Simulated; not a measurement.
# Ca4Au4Pb2, r2SCAN: a self-consistent calculation at fixed positions

Program: an electronic-structure code (development build), plane waves with its own PAW datasets. The cell is strained, with displaced atoms. It was generated, and needn't be a real material.

## Input

Lengths are in Å, energies in eV and positions fractional. Keys for the starting density, mixing and convergence are left out.

```yaml
crystal:
  lattice:
    - [7.626553, 0.079349, -0.065798]
    - [0.079349, 7.930822, 0.23332]
    - [-0.031314, 0.111041, 3.86091]
  atoms:
    - { symbol: Ca, position: [0.19284, 0.686514, 0.4772] }
    - { symbol: Ca, position: [0.332597, 0.197188, 0.539244] }
    - { symbol: Ca, position: [0.83028, 0.319591, 0.530161] }
    - { symbol: Ca, position: [0.690626, 0.792364, 0.496025] }
    - { symbol: Au, position: [0.624197, 0.132251, 0.960477] }
    - { symbol: Au, position: [0.895916, 0.604636, 0.027112] }
    - { symbol: Au, position: [0.381672, 0.869134, 0.948458] }
    - { symbol: Au, position: [0.123943, 0.36405, 0.931809] }
    - { symbol: Pb, position: [0.980635, 0.992411, 0.959075] }
    - { symbol: Pb, position: [0.533845, 0.482087, 0.010236] }
kpoints:
  mp_grid: { grid: [3, 3, 5], shift: [0.0, 0.5, 0.0] }
magnetization:
  spin_polarized: false
scf:
  occupations: { method: cold, width: 0.0219 }
  lower_state_search: "off"
hamiltonian:
  pseudopotentials: { kind: paw }
  xc: r2scan
basis:
  ecutwfc: 500
```

## Result

- Free energy: -83788.4183 eV per cell, -8378.8418 eV per atom (its zero depends on the PAW datasets)
- Energy extrapolated to zero smearing: -83788.4180 eV per cell
- Valence electrons: 144
- k-points at the start of the run: 23
- Spin: not polarised

Electrons near each atom are the smooth valence density's integral over a sphere (radii in Å: Ca 1.40, Au 1.40, Pb 1.40). The spheres may overlap, only waves up to 11 Å⁻¹ are summed, and the values aren't ionic charges.

| Atom | Electrons |
|---|---|
| Ca 1 | 8.50 |
| Ca 2 | 8.59 |
| Ca 3 | 8.61 |
| Ca 4 | 8.49 |
| Au 5 | 17.99 |
| Au 6 | 18.04 |
| Au 7 | 17.94 |
| Au 8 | 18.03 |
| Pb 9 | 12.08 |
| Pb 10 | 12.14 |

Long-wave Fourier components of the smooth valence density, as its integral over the cell times exp(-iG·r), in electrons:

| h k l | d, Å | Re | Im |
|---|---|---|---|
| 0 1 0 | 7.920 | -3.61 | -3.14 |
| 1 0 0 | 7.625 | 0.99 | 3.00 |
| 1 1 0 | 5.552 | -14.9 | -0.76 |
| 1 -1 0 | 5.436 | -17.9 | -2.22 |
| 0 2 0 | 3.960 | -2.33 | 3.02 |
| 0 0 1 | 3.856 | 45.7 | 15.1 |
| 2 0 0 | 3.812 | 5.75 | 0.37 |
| 0 1 1 | 3.549 | 8.50 | 4.01 |
| 1 2 0 | 3.545 | 24.3 | 5.11 |
| 1 -2 0 | 3.484 | -15.7 | 6.52 |
| 1 0 -1 | 3.465 | -4.71 | 3.66 |
| 2 1 0 | 3.464 | -20.2 | 3.67 |
| 1 0 1 | 3.417 | 5.75 | 1.60 |
| 2 -1 0 | 3.407 | 19.1 | 4.71 |

This state isn't known to be the ground state.
